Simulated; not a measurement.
# KCl4H, a composed functional: a self-consistent calculation at fixed positions

Program: an electronic-structure code (development build), plane waves with its own PAW datasets. The system is an isolated atom, molecule or cluster in a periodic box.

## Input

Lengths are in Å, energies in eV and positions fractional. Keys for the starting density, mixing and convergence are left out.

```yaml
crystal:
  lattice:
    - [14.464002, 0.0, 0.0]
    - [0.0, 14.208305, 0.0]
    - [0.0, 0.0, 13.922615]
  atoms:
    - { symbol: K, position: [0.532898173, 0.483309495, 0.537078125] }
    - { symbol: Cl, position: [0.349161878, 0.432041059, 0.637260811] }
    - { symbol: Cl, position: [0.650838122, 0.644554482, 0.601387622] }
    - { symbol: Cl, position: [0.59620353, 0.355445518, 0.362739189] }
    - { symbol: Cl, position: [0.424188916, 0.606515691, 0.398372827] }
    - { symbol: H, position: [0.602810877, 0.383623916, 0.633628074] }
kpoints:
  mp_grid: { grid: [1, 1, 1], shift: [0, 0, 0] }
magnetization:
  spin_polarized: false
scf:
  occupations: { method: fermi_dirac }
hamiltonian:
  pseudopotentials: { kind: paw }
  xc:
    exchange: hjs_pbesol
    correlation: pbesol
    exx: { coeff: 0.249, omega: 0.186 }
basis:
  ecutwfc: 420
```

## Result

- Free energy: -5800.0088 eV per cell, -966.6681 eV per atom (its zero depends on the PAW datasets)
- Valence electrons: 38
- k-points at the start of the run: 1
- Spin: not polarised

Electrons near each atom are the smooth valence density's integral over a sphere (radii in Å: K 1.40, Cl 1.28, H 0.66). The spheres may overlap, only waves up to 11 Å⁻¹ are summed, and the values aren't ionic charges.

| Atom | Electrons |
|---|---|
| K 1 | 7.84 |
| Cl 2 | 5.93 |
| Cl 3 | 5.94 |
| Cl 4 | 5.92 |
| Cl 5 | 5.91 |
| H 6 | 0.37 |

Long-wave Fourier components of the smooth valence density, as its integral over the cell times exp(-iG·r), in electrons:

| h k l | d, Å | Re | Im |
|---|---|---|---|
| 1 0 0 | 14.464 | -28.7 | 2.98 |
| 0 1 0 | 14.208 | -29.1 | -0.01 |
| 0 0 1 | 13.923 | -28.7 | 2.55 |
| 1 1 0 | 10.136 | 21.2 | 0.10 |
| 1 -1 0 | 10.136 | 23.5 | -0.83 |
| 1 0 1 | 10.031 | 23.4 | -2.71 |
| 1 0 -1 | 10.031 | 20.9 | -2.90 |
| 0 1 1 | 9.944 | 20.3 | -4.27 |
| 0 1 -1 | 9.944 | 24.4 | 2.02 |
| 1 1 1 | 8.194 | -16.8 | -4.84 |
| 1 1 -1 | 8.194 | -16.3 | 7.51 |
| 1 -1 1 | 8.194 | -21.2 | 8.61 |
| 1 -1 -1 | 8.194 | -16.1 | -7.60 |
| 2 0 0 | 7.232 | 9.12 | -4.58 |

This state isn't known to be the ground state.
